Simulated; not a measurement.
# Rh4Ce4Ge4, PBE: a self-consistent calculation at fixed positions

Program: an electronic-structure code (development build), plane waves with its own PAW datasets. The cell is disordered. It was generated, and needn't be a real material.

## Input

Lengths are in Å, energies in eV and positions fractional. Keys for the starting density, mixing and convergence are left out.

```yaml
crystal:
  lattice:
    - [6.491606, 1.272682, -0.39947]
    - [-0.393341, 6.743214, -0.055759]
    - [0.115451, 0.555126, 5.554869]
  atoms:
    - { symbol: Rh, position: [0.134338, 0.740073, 0.046851] }
    - { symbol: Rh, position: [0.411158, 0.71606, 0.460524] }
    - { symbol: Rh, position: [0.828928, 0.690137, 0.30727] }
    - { symbol: Rh, position: [0.515705, 0.061098, 0.333095] }
    - { symbol: Ce, position: [0.44282, 0.341497, 0.901158] }
    - { symbol: Ce, position: [0.182897, 0.382966, 0.390501] }
    - { symbol: Ce, position: [0.859561, 0.125391, 0.668596] }
    - { symbol: Ce, position: [0.754254, 0.670953, 0.807336] }
    - { symbol: Ge, position: [0.394575, 0.949645, 0.771133] }
    - { symbol: Ge, position: [0.152025, 0.097554, 0.043364] }
    - { symbol: Ge, position: [0.600211, 0.400601, 0.360784] }
    - { symbol: Ge, position: [0.853421, 0.303918, 0.101187] }
kpoints:
  mp_grid: { grid: [3, 3, 3], shift: [0.0, 0.5, 0.0] }
magnetization:
  spin_polarized: false
scf:
  occupations: { method: fermi_dirac }
  lower_state_search: "off"
hamiltonian:
  pseudopotentials: { kind: paw }
  xc: pbe
basis:
  ecutwfc: 420
```

## Result

- Free energy: -69094.9123 eV per cell, -5757.9094 eV per atom (its zero depends on the PAW datasets)
- Energy extrapolated to zero smearing: -69094.5663 eV per cell
- Valence electrons: 172
- k-points at the start of the run: 14
- Spin: not polarised

Electrons near each atom are the smooth valence density's integral over a sphere (radii in Å: Rh 1.40, Ce 1.40, Ge 1.40). The spheres may overlap, only waves up to 11 Å⁻¹ are summed, and the values aren't ionic charges.

| Atom | Electrons |
|---|---|
| Rh 1 | 16.26 |
| Rh 2 | 16.34 |
| Rh 3 | 16.25 |
| Rh 4 | 16.29 |
| Ce 5 | 9.58 |
| Ce 6 | 9.58 |
| Ce 7 | 9.52 |
| Ce 8 | 9.51 |
| Ge 9 | 13.17 |
| Ge 10 | 13.43 |
| Ge 11 | 13.55 |
| Ge 12 | 13.44 |

Long-wave Fourier components of the smooth valence density, as its integral over the cell times exp(-iG·r), in electrons:

| h k l | d, Å | Re | Im |
|---|---|---|---|
| 0 1 0 | 6.664 | 2.15 | 3.07 |
| 1 0 0 | 6.563 | -14.8 | -0.30 |
| 0 0 1 | 5.558 | 2.01 | -27.0 |
| 1 1 0 | 5.035 | 0.24 | -15.3 |
| 0 1 1 | 4.479 | 4.66 | 6.41 |
| 1 -1 0 | 4.384 | -13.1 | -18.8 |
| 1 0 -1 | 4.313 | 22.7 | -8.01 |
| 1 0 1 | 4.174 | 38.8 | -15.1 |
| 0 1 -1 | 4.085 | 11.5 | -22.9 |
| 1 1 1 | 3.818 | 15.3 | 0.33 |
| 1 1 -1 | 3.650 | -0.25 | -6.63 |
| 1 -1 -1 | 3.591 | 11.6 | -22.7 |
| 0 2 0 | 3.332 | -20.1 | -9.40 |
| 1 -1 1 | 3.310 | -10.4 | -15.0 |

This state isn't known to be the ground state.
